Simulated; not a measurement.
# S4CdAl2, HSE06: a self-consistent calculation at fixed positions

Program: an electronic-structure code (development build), plane waves with its own PAW datasets. The cell matches entry 1537364 of the Crystallography Open Database, at 1.006 times its volume per atom.

## Input

Lengths are in Å, energies in eV and positions fractional. Keys for the starting density, mixing and convergence are left out.

```yaml
crystal:
  lattice:
    - [0.0, 5.574805, 0.0]
    - [5.574805, 0.0, 0.0]
    - [2.787403, 2.787403, -5.170021]
  atoms:
    - { symbol: S, position: [0.37, 0.38, 0.74] }
    - { symbol: S, position: [0.62, 0.11, 0.26] }
    - { symbol: S, position: [0.89, 0.88, 0.74] }
    - { symbol: S, position: [0.12, 0.63, 0.26] }
    - { symbol: Cd, position: [0.5, 0.5, 0.0] }
    - { symbol: Al, position: [0.75, 0.25, 0.5] }
    - { symbol: Al, position: [0.0, 0.0, 0.0] }
kpoints:
  mp_grid: { grid: [2, 2, 2], shift: [0, 0, 0] }
magnetization:
  spin_polarized: false
scf:
  occupations: { method: methfessel_paxton, width: 0.109 }
hamiltonian:
  pseudopotentials: { kind: paw }
  xc: hse06
basis:
  ecutwfc: 420
```

## Result

The hybrid ran on the mesh above. Its free energy and density were then corrected to a 4×4×4 mesh, by adding the change that a PBE run showed between the two meshes.

- Free energy: -12951.0671 eV per cell, -1850.1524 eV per atom (its zero depends on the PAW datasets)
- Valence electrons: 50
- k-points at the start of the run: 4
- Spin: not polarised

Electrons near each atom are the smooth valence density's integral over a sphere (radii in Å: S 1.32, Cd 1.40, Al 1.40). The spheres may overlap, only waves up to 11 Å⁻¹ are summed, and the values aren't ionic charges.

| Atom | Electrons |
|---|---|
| S 1 | 5.43 |
| S 2 | 5.43 |
| S 3 | 5.43 |
| S 4 | 5.43 |
| Cd 5 | 18.96 |
| Al 6 | 2.14 |
| Al 7 | 2.15 |

Long-wave Fourier components of the smooth valence density, as its integral over the cell times exp(-iG·r), in electrons:

| h k l | d, Å | Re | Im |
|---|---|---|---|
| 0 0 1 | 5.170 | 15.9 | 0.00 |
| 0 1 0 | 4.907 | -15.0 | -1.01 |
| 0 1 1 | 4.907 | -15.0 | 1.01 |
| 1 0 0 | 4.907 | -15.0 | 1.01 |
| 1 0 1 | 4.907 | -15.0 | -1.01 |
| 1 -1 0 | 3.942 | 15.4 | 0.00 |
| 1 1 1 | 3.942 | 15.4 | 0.00 |
| 1 1 0 | 3.135 | 14.9 | 11.5 |
| 1 -1 1 | 3.135 | 14.9 | 11.5 |
| 1 -1 -1 | 3.135 | 14.9 | -11.5 |
| 1 1 2 | 3.135 | 14.9 | -11.5 |
| 0 1 2 | 2.932 | -13.2 | -0.42 |
| 0 1 -1 | 2.932 | -13.2 | 0.42 |
| 1 0 2 | 2.932 | -13.2 | 0.42 |

This state isn't known to be the ground state.
